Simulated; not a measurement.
# Mn2Cs2C6N6, PBE: a self-consistent calculation at fixed positions

Program: an electronic-structure code (development build), plane waves with its own PAW datasets. The cell is strained, with displaced atoms. It was generated, and needn't be a real material.

## Input

Lengths are in Å, energies in eV and positions fractional. Keys for the starting density, mixing and convergence are left out.

```yaml
crystal:
  lattice:
    - [-0.058305, 5.451062, 5.280698]
    - [5.325957, -0.015477, 5.23787]
    - [5.342161, 5.424437, -0.03168]
  atoms:
    - { symbol: Mn, position: [0.002498, 0.007367, 0.992602] }
    - { symbol: Mn, position: [0.499672, 0.506966, 0.491092] }
    - { symbol: Cs, position: [0.241834, 0.244064, 0.265508] }
    - { symbol: Cs, position: [0.755124, 0.744698, 0.749535] }
    - { symbol: C, position: [0.692986, 0.307582, 0.323153] }
    - { symbol: C, position: [0.324387, 0.672058, 0.320907] }
    - { symbol: C, position: [0.307468, 0.684273, 0.684792] }
    - { symbol: C, position: [0.684677, 0.307804, 0.683983] }
    - { symbol: C, position: [0.317838, 0.32411, 0.667979] }
    - { symbol: C, position: [0.674557, 0.691659, 0.314931] }
    - { symbol: "N", position: [0.77836, 0.219431, 0.206218] }
    - { symbol: "N", position: [0.209858, 0.789509, 0.213381] }
    - { symbol: "N", position: [0.202926, 0.784854, 0.795251] }
    - { symbol: "N", position: [0.79711, 0.215783, 0.794291] }
    - { symbol: "N", position: [0.19791, 0.202776, 0.792412] }
    - { symbol: "N", position: [0.797109, 0.799795, 0.197556] }
kpoints:
  mp_grid: { grid: [3, 3, 3], shift: [0.0, 0.5, 0.0] }
magnetization:
  spin_polarized: false
scf:
  occupations: { method: fermi_dirac }
  lower_state_search: "off"
hamiltonian:
  pseudopotentials: { kind: paw }
  xc: pbe
basis:
  ecutwfc: 420
```

## Result

- Free energy: -22948.0152 eV per cell, -1434.2510 eV per atom (its zero depends on the PAW datasets)
- Energy extrapolated to zero smearing: -22947.8550 eV per cell
- Valence electrons: 102
- k-points at the start of the run: 14
- Spin: not polarised

Electrons near each atom are the smooth valence density's integral over a sphere (radii in Å: Mn 1.40, Cs 1.40, C 1.06, N 1.02). The spheres may overlap, only waves up to 11 Å⁻¹ are summed, and the values aren't ionic charges.

| Atom | Electrons |
|---|---|
| Mn 1 | 14.18 |
| Mn 2 | 15.93 |
| Cs 3 | 6.67 |
| Cs 4 | 6.67 |
| C 5 | 4.84 |
| C 6 | 4.50 |
| C 7 | 4.75 |
| C 8 | 4.36 |
| C 9 | 4.24 |
| C 10 | 4.46 |
| N 11 | 5.45 |
| N 12 | 5.20 |
| N 13 | 5.40 |
| N 14 | 5.18 |
| N 15 | 5.10 |
| N 16 | 5.20 |

Long-wave Fourier components of the smooth valence density, as its integral over the cell times exp(-iG·r), in electrons:

| h k l | d, Å | Re | Im |
|---|---|---|---|
| 1 0 0 | 6.239 | -0.61 | -0.11 |
| 0 0 1 | 6.198 | -2.21 | -0.17 |
| 0 1 0 | 6.171 | -1.73 | -0.18 |
| 1 1 1 | 6.148 | -1.09 | -0.51 |
| 1 0 1 | 5.445 | 33.4 | 3.43 |
| 0 1 1 | 5.363 | 33.0 | 0.64 |
| 1 1 0 | 5.275 | 33.7 | -1.40 |
| 1 -1 0 | 3.836 | 24.0 | 1.21 |
| 1 1 2 | 3.806 | 25.0 | 2.17 |
| 2 1 1 | 3.792 | 25.5 | 0.73 |
| 1 0 -1 | 3.787 | 24.9 | -1.25 |
| 0 1 -1 | 3.785 | 24.8 | -1.05 |
| 1 2 1 | 3.735 | 24.3 | -1.36 |
| 2 0 1 | 3.283 | -0.67 | -0.31 |

This state isn't known to be the ground state.
